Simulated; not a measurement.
# Th2Ga4, a composed functional: a self-consistent calculation at fixed positions

Program: an electronic-structure code (development build), plane waves with its own PAW datasets. The cell matches entry 1522653 of the Crystallography Open Database, at 1.024 times its volume per atom.

## Input

Lengths are in Å, energies in eV and positions fractional. Keys for the starting density, mixing and convergence are left out.

```yaml
crystal:
  lattice:
    - [-2.14033188, 2.14033188, 7.40876359]
    - [2.14033188, -2.14033188, 7.40876359]
    - [2.14033188, 2.14033188, -7.40876359]
  atoms:
    - { symbol: Th, position: [0.0, 0.0, 0.0] }
    - { symbol: Th, position: [0.75, 0.25, 0.5] }
    - { symbol: Ga, position: [0.4166, 0.4166, 0.0] }
    - { symbol: Ga, position: [0.1666, 0.6666, 0.5] }
    - { symbol: Ga, position: [0.3334, 0.8334, 0.5] }
    - { symbol: Ga, position: [0.5834, 0.5834, 0.0] }
kpoints:
  mp_grid: { grid: [5, 5, 6], shift: [0.0, 0.0, 0.0] }
magnetization:
  spin_polarized: false
scf:
  occupations: { method: gaussian, width: 0.1127 }
  lower_state_search: "off"
hamiltonian:
  pseudopotentials: { kind: paw }
  xc:
    exchange: { pbe: { weight: 1.0, kappa: 1.093, mu: 0.2091 } }
    correlation: lyp
basis:
  ecutwfc: 420
```

## Result

- Free energy: -41533.1577 eV per cell, -6922.1930 eV per atom (its zero depends on the PAW datasets)
- Energy extrapolated to zero smearing: -41533.1546 eV per cell
- Valence electrons: 76
- k-points at the start of the run: 48
- Spin: not polarised

Electrons near each atom are the smooth valence density's integral over a sphere (radii in Å: Th 1.40, Ga 1.40). The spheres may overlap, only waves up to 11 Å⁻¹ are summed, and the values aren't ionic charges.

| Atom | Electrons |
|---|---|
| Th 1 | 8.50 |
| Th 2 | 8.50 |
| Ga 3 | 12.35 |
| Ga 4 | 12.35 |
| Ga 5 | 12.35 |
| Ga 6 | 12.35 |

Long-wave Fourier components of the smooth valence density, as its integral over the cell times exp(-iG·r), in electrons:

| h k l | d, Å | Re | Im |
|---|---|---|---|
| 0 1 0 | 4.112 | -12.0 | 12.0 |
| 0 1 -1 | 4.112 | -12.0 | -12.0 |
| 1 0 0 | 4.112 | -12.0 | -12.0 |
| 1 0 -1 | 4.112 | -12.0 | 12.0 |
| 2 2 -2 | 3.704 | -9.52 | 0.00 |
| 2 1 -2 | 3.235 | 4.28 | 4.28 |
| 1 2 -2 | 3.235 | 4.28 | -4.28 |
| 1 2 -1 | 3.235 | 4.28 | 4.28 |
| 2 1 -1 | 3.235 | 4.28 | -4.28 |
| 0 2 -1 | 2.802 | 23.9 | 0.00 |
| 1 1 0 | 2.802 | 23.9 | 0.00 |
| 1 1 -2 | 2.802 | 23.9 | 0.00 |
| 2 0 -1 | 2.802 | 23.9 | 0.00 |
| 3 2 -3 | 2.437 | 16.2 | -16.2 |

This state isn't known to be the ground state.
